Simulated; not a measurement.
# CK2, HSE06: a self-consistent calculation at fixed positions

Program: an electronic-structure code (development build), plane waves with its own PAW datasets. The cell is a crystal's, with a point defect. It was generated, and needn't be a real material.

## Input

Lengths are in Å, energies in eV and positions fractional. Keys for the starting density, mixing and convergence are left out.

```yaml
crystal:
  lattice:
    - [-0.003178, 4.33335, 0.042322]
    - [4.073508, -2.169702, -0.046299]
    - [2.820673, 2.084997, -8.122817]
  atoms:
    - { symbol: C, position: [0.513078, 0.735673, 0.761734] }
    - { symbol: K, position: [0.992029, 0.979089, 0.991544] }
    - { symbol: K, position: [0.020173, 0.509039, 0.494722] }
kpoints:
  mp_grid: { grid: [3, 3, 1], shift: [0, 0, 0] }
magnetization:
  spin_polarized: false
scf:
  occupations: { method: fermi_dirac }
hamiltonian:
  pseudopotentials: { kind: paw }
  xc: hse06
basis:
  ecutwfc: 420
```

## Result

The hybrid ran on the mesh above. Its free energy and density were then corrected to a 5×5×3 mesh, by adding the change that a PBE run showed between the two meshes.

- Free energy: -3322.1248 eV per cell, -1107.3749 eV per atom (its zero depends on the PAW datasets)
- Valence electrons: 22
- k-points at the start of the run: 5
- Spin: not polarised

Electrons near each atom are the smooth valence density's integral over a sphere (radii in Å: C 1.06, K 1.40). The spheres may overlap, only waves up to 11 Å⁻¹ are summed, and the values aren't ionic charges.

| Atom | Electrons |
|---|---|
| C 1 | 3.03 |
| K 2 | 7.81 |
| K 3 | 7.80 |

Long-wave Fourier components of the smooth valence density, as its integral over the cell times exp(-iG·r), in electrons:

| h k l | d, Å | Re | Im |
|---|---|---|---|
| 0 0 1 | 8.125 | 0.29 | 4.16 |
| 0 0 2 | 4.063 | 9.71 | 1.47 |
| 0 1 1 | 4.028 | 9.26 | 0.94 |
| 0 1 0 | 3.839 | -0.31 | 4.08 |
| 1 -1 0 | 3.823 | 0.52 | 2.93 |
| 1 0 1 | 3.809 | -0.47 | -1.77 |
| 1 0 0 | 3.569 | 8.73 | -0.21 |
| 1 -1 1 | 3.531 | 8.81 | 0.29 |
| 0 1 2 | 3.416 | -0.29 | -1.18 |
| 1 -1 -1 | 3.392 | 13.7 | -1.58 |
| 1 0 2 | 3.340 | 13.4 | -0.04 |
| 0 1 -1 | 3.095 | 12.5 | 0.30 |
| 1 0 -1 | 2.907 | 0.09 | 2.90 |
| 1 -1 2 | 2.859 | -0.62 | -1.81 |

A later search on this cell and these settings reached a state 26 meV per atom lower, so the state above isn't the ground state.
